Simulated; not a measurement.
# Rb4F6Si2, PBE: a self-consistent calculation at fixed positions

Program: an electronic-structure code (development build), plane waves with its own PAW datasets. The cell is a known structure type with other elements put in, then strained and with its atoms displaced. It was generated, and needn't be a real material.

## Input

Lengths are in Å, energies in eV and positions fractional. Keys for the starting density, mixing and convergence are left out.

```yaml
crystal:
  lattice:
    - [-0.050156, 6.416503, 0.096824]
    - [6.148739, -3.256588, -0.212339]
    - [-0.876566, 3.10658, -7.287267]
  atoms:
    - { symbol: Rb, position: [0.582832, 0.782041, 0.633702] }
    - { symbol: Rb, position: [0.413551, 0.197857, 0.361878] }
    - { symbol: Rb, position: [0.81106, 0.434829, 0.81526] }
    - { symbol: Rb, position: [0.210017, 0.583906, 0.180227] }
    - { symbol: F, position: [0.105851, 0.830467, 0.607557] }
    - { symbol: F, position: [0.88166, 0.177473, 0.392291] }
    - { symbol: F, position: [0.286541, 0.35005, 0.779602] }
    - { symbol: F, position: [0.711779, 0.634514, 0.213057] }
    - { symbol: F, position: [0.236173, 0.007805, 0.003942] }
    - { symbol: F, position: [0.773202, 0.008235, 0.003709] }
    - { symbol: Si, position: [0.106523, 0.050706, 0.81794] }
    - { symbol: Si, position: [0.885271, 0.954227, 0.182676] }
kpoints:
  mp_grid: { grid: [4, 3, 3], shift: [0.0, 0.0, 0.0] }
magnetization:
  spin_polarized: false
scf:
  occupations: { method: fermi_dirac }
  lower_state_search: "off"
hamiltonian:
  pseudopotentials: { kind: paw }
  xc: pbe
basis:
  ecutwfc: 420
```

## Result

- Free energy: -19194.5473 eV per cell, -1599.5456 eV per atom (its zero depends on the PAW datasets)
- Energy extrapolated to zero smearing: -19194.4803 eV per cell
- Valence electrons: 86
- k-points at the start of the run: 19
- Spin: not polarised

Electrons near each atom are the smooth valence density's integral over a sphere (radii in Å: Rb 1.40, F 0.96, Si 1.40). The spheres may overlap, only waves up to 11 Å⁻¹ are summed, and the values aren't ionic charges.

| Atom | Electrons |
|---|---|
| Rb 1 | 7.45 |
| Rb 2 | 7.45 |
| Rb 3 | 7.44 |
| Rb 4 | 7.44 |
| F 5 | 6.68 |
| F 6 | 6.67 |
| F 7 | 6.70 |
| F 8 | 6.68 |
| F 9 | 6.67 |
| F 10 | 6.69 |
| Si 11 | 3.54 |
| Si 12 | 3.40 |

Long-wave Fourier components of the smooth valence density, as its integral over the cell times exp(-iG·r), in electrons:

| h k l | d, Å | Re | Im |
|---|---|---|---|
| 0 0 1 | 7.353 | 4.55 | -0.35 |
| 0 1 0 | 6.101 | 7.79 | -0.30 |
| 1 0 0 | 5.383 | 4.99 | 0.05 |
| 1 -1 1 | 5.360 | 5.08 | 1.27 |
| 1 -1 0 | 5.304 | 9.15 | -0.63 |
| 1 0 1 | 5.147 | 7.90 | 0.85 |
| 0 1 -1 | 4.915 | 1.48 | 0.36 |
| 0 1 1 | 4.502 | 1.49 | -0.94 |
| 1 0 -1 | 3.827 | -3.19 | -1.27 |
| 1 -1 2 | 3.752 | -3.84 | -0.98 |
| 1 -1 -1 | 3.694 | -0.53 | -0.97 |
| 0 0 2 | 3.677 | -7.03 | -1.28 |
| 1 0 2 | 3.582 | -0.21 | 0.57 |
| 1 -2 1 | 3.418 | 0.83 | 2.22 |

This state isn't known to be the ground state.
